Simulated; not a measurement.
# Pb2O6Rb4, PBE with spin-orbit coupling: a self-consistent calculation at fixed positions

Program: an electronic-structure code (development build), plane waves with its own PAW datasets. The cell is strained, with displaced atoms. It was generated, and needn't be a real material.

## Input

Lengths are in Å, energies in eV and positions fractional. Keys for the starting density, mixing and convergence are left out.

```yaml
crystal:
  lattice:
    - [5.5695, 3.762164, -0.126534]
    - [5.565156, -3.755882, 0.0812]
    - [0.025143, 0.166625, -6.225566]
  atoms:
    - { symbol: Pb, position: [0.102597, 0.913148, 0.755663] }
    - { symbol: Pb, position: [0.919542, 0.079314, 0.22631] }
    - { symbol: O, position: [0.116286, 0.128081, 0.008116] }
    - { symbol: O, position: [0.885351, 0.878849, 0.506282] }
    - { symbol: O, position: [0.876305, 0.885134, 0.999139] }
    - { symbol: O, position: [0.11675, 0.135432, 0.505185] }
    - { symbol: O, position: [0.424419, 0.59046, 0.833379] }
    - { symbol: O, position: [0.61639, 0.350082, 0.323302] }
    - { symbol: Rb, position: [0.493179, 0.202327, 0.755832] }
    - { symbol: Rb, position: [0.527025, 0.796351, 0.257838] }
    - { symbol: Rb, position: [0.790913, 0.503573, 0.750496] }
    - { symbol: Rb, position: [0.184049, 0.487154, 0.25725] }
kpoints:
  mp_grid: { grid: [3, 3, 3], shift: [0.0, 0.5, 0.0] }
magnetization:
  noncollinear: true
  spin_orbit: true
scf:
  occupations: { method: methfessel_paxton, width: 0.0433 }
hamiltonian:
  pseudopotentials: { kind: paw_fr }
  xc: pbe
basis:
  ecutwfc: 420
```

## Result

- Free energy: -40363.0116 eV per cell, -3363.5843 eV per atom (its zero depends on the PAW datasets)
- Energy extrapolated to zero smearing: -40363.0116 eV per cell
- Valence electrons: 100
- k-points at the start of the run: 14
- Spin: spinor wavefunctions, with every site's spin moment under 0.01 μB

Electrons near each atom are the smooth valence density's integral over a sphere (radii in Å: Pb 1.40, O 0.95, Rb 1.40). The spheres may overlap, only waves up to 11 Å⁻¹ are summed, and the values aren't ionic charges.

| Atom | Electrons |
|---|---|
| Pb 1 | 12.09 |
| Pb 2 | 12.37 |
| O 3 | 5.68 |
| O 4 | 5.53 |
| O 5 | 5.65 |
| O 6 | 5.53 |
| O 7 | 5.48 |
| O 8 | 5.48 |
| Rb 9 | 7.50 |
| Rb 10 | 7.46 |
| Rb 11 | 7.54 |
| Rb 12 | 7.47 |

Long-wave Fourier components of the smooth valence density, as its integral over the cell times exp(-iG·r), in electrons:

| h k l | d, Å | Re | Im |
|---|---|---|---|
| 1 0 0 | 6.228 | 17.3 | 1.31 |
| 0 1 0 | 6.224 | 17.9 | -2.24 |
| 0 0 1 | 6.218 | 1.96 | 0.16 |
| 1 1 0 | 5.567 | 24.1 | -0.58 |
| 1 0 1 | 4.514 | 6.63 | -4.11 |
| 0 1 -1 | 4.491 | 7.05 | 3.70 |
| 0 1 1 | 4.312 | -4.60 | 1.42 |
| 1 0 -1 | 4.295 | -5.30 | 0.05 |
| 1 1 1 | 4.165 | 4.62 | 1.19 |
| 1 1 -1 | 4.131 | 0.27 | -2.25 |
| 1 -1 0 | 3.755 | 25.7 | -0.47 |
| 2 1 0 | 3.328 | 3.46 | 0.14 |
| 1 2 0 | 3.326 | 6.90 | -0.54 |
| 1 -1 1 | 3.295 | 26.6 | 5.86 |

This state isn't known to be the ground state.
